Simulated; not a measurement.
# GaHf, PBEsol: a self-consistent calculation at fixed positions

Program: an electronic-structure code (development build), plane waves with its own PAW datasets. The cell is a known structure type with other elements put in, at an estimated volume. It was generated, and needn't be a real material.

## Input

Lengths are in Å, energies in eV and positions fractional. Keys for the starting density, mixing and convergence are left out.

```yaml
crystal:
  lattice:
    - [0.0, 2.587075, 2.587075]
    - [2.587075, 0.0, 2.587075]
    - [2.587075, 2.587075, 0.0]
  atoms:
    - { symbol: Ga, position: [0.0, 0.0, 0.0] }
    - { symbol: Hf, position: [0.5, 0.5, 0.5] }
kpoints:
  mp_grid: { grid: [6, 6, 6], shift: [0.0, 0.0, 0.0] }
magnetization:
  spin_polarized: false
scf:
  occupations: { method: fermi_dirac }
  lower_state_search: "off"
hamiltonian:
  pseudopotentials: { kind: paw }
  xc: pbesol
basis:
  ecutwfc: 420
```

## Result

- Free energy: -19341.3892 eV per cell, -9670.6946 eV per atom (its zero depends on the PAW datasets)
- Energy extrapolated to zero smearing: -19341.3701 eV per cell
- Valence electrons: 39
- k-points at the start of the run: 16
- Spin: not polarised

Electrons near each atom are the smooth valence density's integral over a sphere (radii in Å: Ga 1.40, Hf 1.40). The spheres may overlap, only waves up to 11 Å⁻¹ are summed, and the values aren't ionic charges.

| Atom | Electrons |
|---|---|
| Ga 1 | 12.65 |
| Hf 2 | 24.28 |

Long-wave Fourier components of the smooth valence density, as its integral over the cell times exp(-iG·r), in electrons:

| h k l | d, Å | Re | Im |
|---|---|---|---|
| 0 0 1 | 2.987 | -8.24 | 0.00 |
| 0 1 0 | 2.987 | -8.24 | 0.00 |
| 1 0 0 | 2.987 | -8.24 | 0.00 |
| 1 1 1 | 2.987 | -8.24 | 0.00 |
| 0 1 1 | 2.587 | 23.9 | 0.00 |
| 1 0 1 | 2.587 | 23.9 | 0.00 |
| 1 1 0 | 2.587 | 23.9 | 0.00 |
| 0 1 -1 | 1.829 | 17.3 | 0.00 |
| 1 0 -1 | 1.829 | 17.3 | 0.00 |
| 1 1 2 | 1.829 | 17.3 | 0.00 |
| 1 -1 0 | 1.829 | 17.3 | 0.00 |
| 1 2 1 | 1.829 | 17.3 | 0.00 |
| 2 1 1 | 1.829 | 17.3 | 0.00 |
| 0 1 2 | 1.560 | -2.94 | 0.00 |

This state isn't known to be the ground state.
